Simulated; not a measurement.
# K2Zn2Hg2, r2SCAN: a self-consistent calculation at fixed positions

Program: an electronic-structure code (development build), plane waves with its own PAW datasets. The cell is a known structure type with other elements put in, then strained and with its atoms displaced. It was generated, and needn't be a real material.

## Input

Lengths are in Å, energies in eV and positions fractional. Keys for the starting density, mixing and convergence are left out.

```yaml
crystal:
  lattice:
    - [4.65231, -0.088032, 0.011756]
    - [-2.402394, 3.905107, 0.027462]
    - [0.02719, 0.089037, 10.470566]
  atoms:
    - { symbol: K, position: [0.993169, 0.990701, 0.000357] }
    - { symbol: K, position: [0.015903, 0.985738, 0.494816] }
    - { symbol: Zn, position: [0.32525, 0.665619, 0.7459] }
    - { symbol: Zn, position: [0.667931, 0.321519, 0.251653] }
    - { symbol: Hg, position: [0.332975, 0.656988, 0.245309] }
    - { symbol: Hg, position: [0.688068, 0.315637, 0.75311] }
kpoints:
  mp_grid: { grid: [5, 5, 2], shift: [0.0, 0.5, 0.5] }
magnetization:
  spin_polarized: false
scf:
  occupations: { method: fermi_dirac }
  lower_state_search: "off"
hamiltonian:
  pseudopotentials: { kind: paw }
  xc: r2scan
basis:
  ecutwfc: 500
```

## Result

- Free energy: -37392.2997 eV per cell, -6232.0499 eV per atom (its zero depends on the PAW datasets)
- Energy extrapolated to zero smearing: -37392.2589 eV per cell
- Valence electrons: 82
- k-points at the start of the run: 25
- Spin: not polarised

Electrons near each atom are the smooth valence density's integral over a sphere (radii in Å: K 1.40, Zn 1.40, Hg 1.40). The spheres may overlap, only waves up to 11 Å⁻¹ are summed, and the values aren't ionic charges.

| Atom | Electrons |
|---|---|
| K 1 | 7.84 |
| K 2 | 7.84 |
| Zn 3 | 11.20 |
| Zn 4 | 11.16 |
| Hg 5 | 18.66 |
| Hg 6 | 18.67 |

Long-wave Fourier components of the smooth valence density, as its integral over the cell times exp(-iG·r), in electrons:

| h k l | d, Å | Re | Im |
|---|---|---|---|
| 0 0 1 | 10.469 | 0.53 | -0.29 |
| 0 0 2 | 5.235 | -40.8 | -0.23 |
| 1 -1 0 | 4.053 | -15.7 | 1.60 |
| 1 0 0 | 3.916 | -9.93 | 0.33 |
| 0 1 0 | 3.858 | -10.9 | -0.68 |
| 1 -1 -1 | 3.785 | -8.06 | 4.63 |
| 1 -1 1 | 3.774 | 7.84 | -2.45 |
| 1 0 1 | 3.684 | -9.68 | 2.72 |
| 1 0 -1 | 3.652 | 9.34 | -1.00 |
| 0 1 1 | 3.641 | 8.65 | 1.11 |
| 0 1 -1 | 3.600 | -8.89 | -1.50 |
| 0 0 3 | 3.490 | -1.04 | -0.58 |
| 1 -1 -2 | 3.211 | 33.6 | -4.00 |
| 1 -1 2 | 3.198 | 36.8 | -3.11 |

This state isn't known to be the ground state.
